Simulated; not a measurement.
# Sn16Lu2Au2, r2SCAN: a self-consistent calculation at fixed positions

Program: an electronic-structure code (development build), plane waves with its own PAW datasets. The cell is a stack of two films. It was generated, and needn't be a real material.

## Input

Lengths are in Å, energies in eV and positions fractional. Keys for the starting density, mixing and convergence are left out.

```yaml
crystal:
  lattice:
    - [4.657426, 0.011575, 0.023486]
    - [-2.318688, 3.847036, -0.044576]
    - [0.174844, -0.282234, 34.847585]
  atoms:
    - { symbol: Sn, position: [0.324636, 0.316643, 0.063815] }
    - { symbol: Sn, position: [0.636902, 0.948315, 0.180608] }
    - { symbol: Lu, position: [0.621915, 0.984697, 0.006866] }
    - { symbol: Lu, position: [0.021061, 0.560144, 0.127653] }
    - { symbol: Au, position: [0.585015, 0.892497, 0.099907] }
    - { symbol: Au, position: [0.988129, 0.596604, 0.213015] }
    - { symbol: Sn, position: [0.283764, 0.334536, 0.331242] }
    - { symbol: Sn, position: [0.896099, 0.667198, 0.436826] }
    - { symbol: Sn, position: [0.645871, 0.031597, 0.539985] }
    - { symbol: Sn, position: [0.320574, 0.344173, 0.645874] }
    - { symbol: Sn, position: [0.975188, 0.676894, 0.75746] }
    - { symbol: Sn, position: [0.577434, 0.983502, 0.864994] }
    - { symbol: Sn, position: [0.307143, 0.331876, 0.963582] }
    - { symbol: Sn, position: [0.284412, 0.346626, 0.25765] }
    - { symbol: Sn, position: [0.942477, 0.689017, 0.365915] }
    - { symbol: Sn, position: [0.57562, 0.962983, 0.470689] }
    - { symbol: Sn, position: [0.269984, 0.336806, 0.577681] }
    - { symbol: Sn, position: [0.882082, 0.616522, 0.681853] }
    - { symbol: Sn, position: [0.635562, 0.957183, 0.785545] }
    - { symbol: Sn, position: [0.298845, 0.358738, 0.897542] }
kpoints:
  mp_grid: { grid: [5, 5, 1], shift: [0.0, 0.5, 0.0] }
magnetization:
  spin_polarized: false
scf:
  occupations: { method: methfessel_paxton, width: 0.242 }
  lower_state_search: "off"
hamiltonian:
  pseudopotentials: { kind: paw }
  xc: r2scan
basis:
  ecutwfc: 500
```

## Result

- Free energy: -152427.6831 eV per cell, -7621.3842 eV per atom (its zero depends on the PAW datasets)
- Energy extrapolated to zero smearing: -152427.6801 eV per cell
- Valence electrons: 312
- k-points at the start of the run: 13
- Spin: not polarised

Electrons near each atom are the smooth valence density's integral over a sphere (radii in Å: Sn 1.40, Lu 1.40, Au 1.40). The spheres may overlap, only waves up to 11 Å⁻¹ are summed, and the values aren't ionic charges.

| Atom | Electrons |
|---|---|
| Sn 1 | 12.37 |
| Sn 2 | 12.26 |
| Lu 3 | 22.74 |
| Lu 4 | 23.01 |
| Au 5 | 18.18 |
| Au 6 | 17.88 |
| Sn 7 | 12.36 |
| Sn 8 | 12.40 |
| Sn 9 | 12.39 |
| Sn 10 | 12.49 |
| Sn 11 | 12.37 |
| Sn 12 | 12.30 |
| Sn 13 | 12.62 |
| Sn 14 | 12.19 |
| Sn 15 | 12.39 |
| Sn 16 | 12.45 |
| Sn 17 | 12.42 |
| Sn 18 | 12.33 |
| Sn 19 | 12.33 |
| Sn 20 | 12.55 |

Long-wave Fourier components of the smooth valence density, as its integral over the cell times exp(-iG·r), in electrons:

| h k l | d, Å | Re | Im |
|---|---|---|---|
| 0 0 1 | 34.843 | 34.9 | -27.8 |
| 0 0 2 | 17.421 | 9.11 | -33.4 |
| 0 0 3 | 11.614 | -11.2 | -16.5 |
| 0 0 4 | 8.711 | -8.76 | 3.69 |
| 0 0 5 | 6.968 | 2.64 | 7.06 |
| 0 0 6 | 5.807 | 1.05 | 3.00 |
| 0 0 7 | 4.978 | -2.99 | 2.51 |
| 0 0 8 | 4.355 | 24.1 | 13.0 |
| 1 0 0 | 3.995 | -15.9 | 3.08 |
| 1 -1 0 | 3.977 | -15.5 | 29.1 |
| 1 0 1 | 3.969 | -29.8 | -23.9 |
| 1 0 -1 | 3.969 | -18.1 | 18.8 |
| 1 -1 1 | 3.958 | -20.3 | 49.1 |
| 1 -1 -1 | 3.943 | -18.7 | 19.4 |

This state isn't known to be the ground state.
